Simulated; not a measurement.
# NbC31, PBE +U: a self-consistent calculation at fixed positions

Program: an electronic-structure code (development build), plane waves with its own PAW datasets. The cell is a crystal's, with a point defect. It was generated, and needn't be a real material.

## Input

Lengths are in Å, energies in eV and positions fractional. Keys for the starting density, mixing and convergence are left out.

```yaml
crystal:
  lattice:
    - [-3.56683115, 3.56683115, 3.56683115]
    - [3.56683115, -3.56683115, 3.56683115]
    - [3.56683115, 3.56683115, -3.56683115]
  atoms:
    - { symbol: Nb, position: [0.0, 0.0, 0.0], spin: 2.0 }
    - { symbol: C, position: [0.0, 0.25, 0.75] }
    - { symbol: C, position: [0.0, 0.5, 0.5] }
    - { symbol: C, position: [0.0, 0.75, 0.25] }
    - { symbol: C, position: [0.25, 0.0, 0.75] }
    - { symbol: C, position: [0.25, 0.25, 0.5] }
    - { symbol: C, position: [0.25, 0.5, 0.25] }
    - { symbol: C, position: [0.25, 0.75, 0.0] }
    - { symbol: C, position: [0.5, 0.0, 0.5] }
    - { symbol: C, position: [0.5, 0.25, 0.25] }
    - { symbol: C, position: [0.5, 0.5, 0.0] }
    - { symbol: C, position: [0.5, 0.75, 0.75] }
    - { symbol: C, position: [0.75, 0.0, 0.25] }
    - { symbol: C, position: [0.75, 0.25, 0.0] }
    - { symbol: C, position: [0.75, 0.5, 0.75] }
    - { symbol: C, position: [0.75, 0.75, 0.5] }
    - { symbol: C, position: [0.244198792, 0.244198792, 0.244198792] }
    - { symbol: C, position: [0.25, 0.5, 0.0] }
    - { symbol: C, position: [0.25, 0.75, 0.75] }
    - { symbol: C, position: [0.25, 0.0, 0.5] }
    - { symbol: C, position: [0.5, 0.25, 0.0] }
    - { symbol: C, position: [0.5, 0.5, 0.75] }
    - { symbol: C, position: [0.5, 0.75, 0.5] }
    - { symbol: C, position: [0.5, 0.0, 0.25] }
    - { symbol: C, position: [0.75, 0.25, 0.75] }
    - { symbol: C, position: [0.75, 0.5, 0.5] }
    - { symbol: C, position: [0.75, 0.75, 0.25] }
    - { symbol: C, position: [0.755801208, 0.0, 0.0] }
    - { symbol: C, position: [0.0, 0.25, 0.5] }
    - { symbol: C, position: [0.0, 0.5, 0.25] }
    - { symbol: C, position: [0.0, 0.755801208, 0.0] }
    - { symbol: C, position: [0.0, 0.0, 0.755801208] }
kpoints:
  mp_grid: { grid: [4, 4, 4], shift: [0.0, 0.0, 0.0] }
magnetization:
  spin_polarized: true
scf:
  occupations: { method: fermi_dirac, width: 0.0407 }
hamiltonian:
  pseudopotentials: { kind: paw }
  xc: pbe
  hubbard:
    projectors: all-electron-ortho-atomic
    sites: [{ species: Nb, l: d, u_eff: 3.15 }]
basis:
  ecutwfc: 420
total_charge: -1
```

## Result

- Free energy: -12272.6249 eV per cell, -383.5195 eV per atom (its zero depends on the PAW datasets)
- Energy extrapolated to zero smearing: -12272.6248 eV per cell
- Valence electrons: 138
- k-points at the start of the run: 8
- Spin: collinear
- Total spin moment of the cell: about 2.0 μB

Electrons near each atom are the smooth valence density's integral over a sphere (radii in Å: Nb 1.40, C 1.06). The spheres may overlap, only waves up to 11 Å⁻¹ are summed, and the values aren't ionic charges. The spin moments are the program's own, from other spheres that don't overlap.

| Atom | Electrons | Spin moment, μB |
|---|---|---|
| Nb 1 | 16.88 | 0.24 |
| C 2 | 4.72 | 0.04 |
| C 3 | 4.73 | 0.01 |
| C 4 | 4.72 | 0.04 |
| C 5 | 4.72 | 0.04 |
| C 6 | 4.72 | 0.04 |
| C 7 | 4.72 | 0.04 |
| C 8 | 4.72 | 0.04 |
| C 9 | 4.73 | 0.01 |
| C 10 | 4.72 | 0.04 |
| C 11 | 4.73 | 0.01 |
| C 12 | 4.72 | 0.04 |
| C 13 | 4.72 | 0.04 |
| C 14 | 4.72 | 0.04 |
| C 15 | 4.72 | 0.04 |
| C 16 | 4.72 | 0.04 |
| C 17 | 5.60 | 0.00 |
| C 18 | 4.73 | 0.00 |
| C 19 | 4.73 | 0.00 |
| C 20 | 4.73 | 0.00 |
| C 21 | 4.73 | 0.00 |
| C 22 | 4.73 | 0.00 |
| C 23 | 4.73 | 0.00 |
| C 24 | 4.73 | 0.00 |
| C 25 | 4.73 | 0.00 |
| C 26 | 4.73 | 0.00 |
| C 27 | 4.73 | 0.00 |
| C 28 | 5.60 | 0.00 |
| C 29 | 4.73 | 0.00 |
| C 30 | 4.73 | 0.00 |
| C 31 | 5.60 | 0.00 |
| C 32 | 5.60 | 0.00 |

Eigenvalues of the Hubbard occupation matrices (spin up; spin down):

- Nb 1 4d: 0.61 0.61 0.61 0.69 0.69; 0.18 0.18 0.60 0.60 0.60

Long-wave Fourier components of the smooth valence density, as its integral over the cell times exp(-iG·r), in electrons:

| h k l | d, Å | Re | Im |
|---|---|---|---|
| 0 0 1 | 5.044 | 7.53 | 0.00 |
| 0 1 0 | 5.044 | 7.53 | 0.00 |
| 0 1 -1 | 5.044 | 7.53 | 0.00 |
| 1 0 0 | 5.044 | 7.53 | 0.00 |
| 1 0 -1 | 5.044 | 7.53 | 0.00 |
| 1 -1 0 | 5.044 | 7.53 | 0.00 |
| 1 1 -1 | 3.567 | 6.26 | 0.00 |
| 1 -1 1 | 3.567 | 6.26 | 0.00 |
| 1 -1 -1 | 3.567 | 6.26 | 0.00 |
| 0 1 1 | 2.912 | 5.05 | 0.00 |
| 0 1 -2 | 2.912 | 5.05 | 0.00 |
| 0 2 -1 | 2.912 | 5.05 | 0.00 |
| 1 0 1 | 2.912 | 5.05 | 0.00 |
| 1 0 -2 | 2.912 | 5.05 | 0.00 |

This state isn't known to be the ground state.
